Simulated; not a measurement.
# Ge2BaAl2, PBE: a self-consistent calculation at fixed positions

Program: an electronic-structure code (development build), plane waves with its own PAW datasets. The cell is strained, with displaced atoms. It was generated, and needn't be a real material.

## Input

Lengths are in Å, energies in eV and positions fractional. Keys for the starting density, mixing and convergence are left out.

```yaml
crystal:
  lattice:
    - [-0.013351, 4.258453, -0.00928]
    - [4.225692, -0.013351, -0.019429]
    - [2.137398, 2.137468, -6.845067]
  atoms:
    - { symbol: Ge, position: [0.369502, 0.359732, 0.273433] }
    - { symbol: Ge, position: [0.637504, 0.64811, 0.727254] }
    - { symbol: Ba, position: [0.989024, 0.013554, 0.994314] }
    - { symbol: Al, position: [0.761641, 0.250835, 0.494399] }
    - { symbol: Al, position: [0.250187, 0.757809, 0.495812] }
kpoints:
  mp_grid: { grid: [5, 5, 3], shift: [0.5, 0.0, 0.0] }
magnetization:
  spin_polarized: false
scf:
  occupations: { method: fermi_dirac }
  lower_state_search: "off"
hamiltonian:
  pseudopotentials: { kind: paw }
  xc: pbe
basis:
  ecutwfc: 420
```

## Result

- Free energy: -15616.5012 eV per cell, -3123.3002 eV per atom (its zero depends on the PAW datasets)
- Energy extrapolated to zero smearing: -15616.4805 eV per cell
- Valence electrons: 44
- k-points at the start of the run: 38
- Spin: not polarised

Electrons near each atom are the smooth valence density's integral over a sphere (radii in Å: Ge 1.40, Ba 1.40, Al 1.40). The spheres may overlap, only waves up to 11 Å⁻¹ are summed, and the values aren't ionic charges.

| Atom | Electrons |
|---|---|
| Ge 1 | 13.06 |
| Ge 2 | 13.02 |
| Ba 3 | 7.34 |
| Al 4 | 2.09 |
| Al 5 | 2.09 |

Long-wave Fourier components of the smooth valence density, as its integral over the cell times exp(-iG·r), in electrons:

| h k l | d, Å | Re | Im |
|---|---|---|---|
| 0 0 1 | 6.830 | -0.33 | 0.16 |
| 1 0 1 | 4.071 | -9.37 | 0.92 |
| 1 0 0 | 4.060 | -9.73 | 0.70 |
| 0 1 1 | 4.047 | -10.4 | 0.16 |
| 0 1 0 | 4.026 | -8.66 | -0.11 |
| 0 0 2 | 3.415 | -14.3 | 0.48 |
| 1 0 2 | 3.117 | 20.6 | 0.07 |
| 0 1 2 | 3.112 | 19.9 | -0.52 |
| 1 0 -1 | 3.103 | 20.1 | -0.21 |
| 0 1 -1 | 3.083 | 20.6 | -0.82 |
| 1 -1 0 | 3.009 | 21.8 | 0.58 |
| 1 1 1 | 2.990 | 21.8 | -0.85 |
| 1 -1 -1 | 2.757 | 1.99 | 0.31 |
| 1 -1 1 | 2.750 | -0.40 | 0.54 |

This state isn't known to be the ground state.
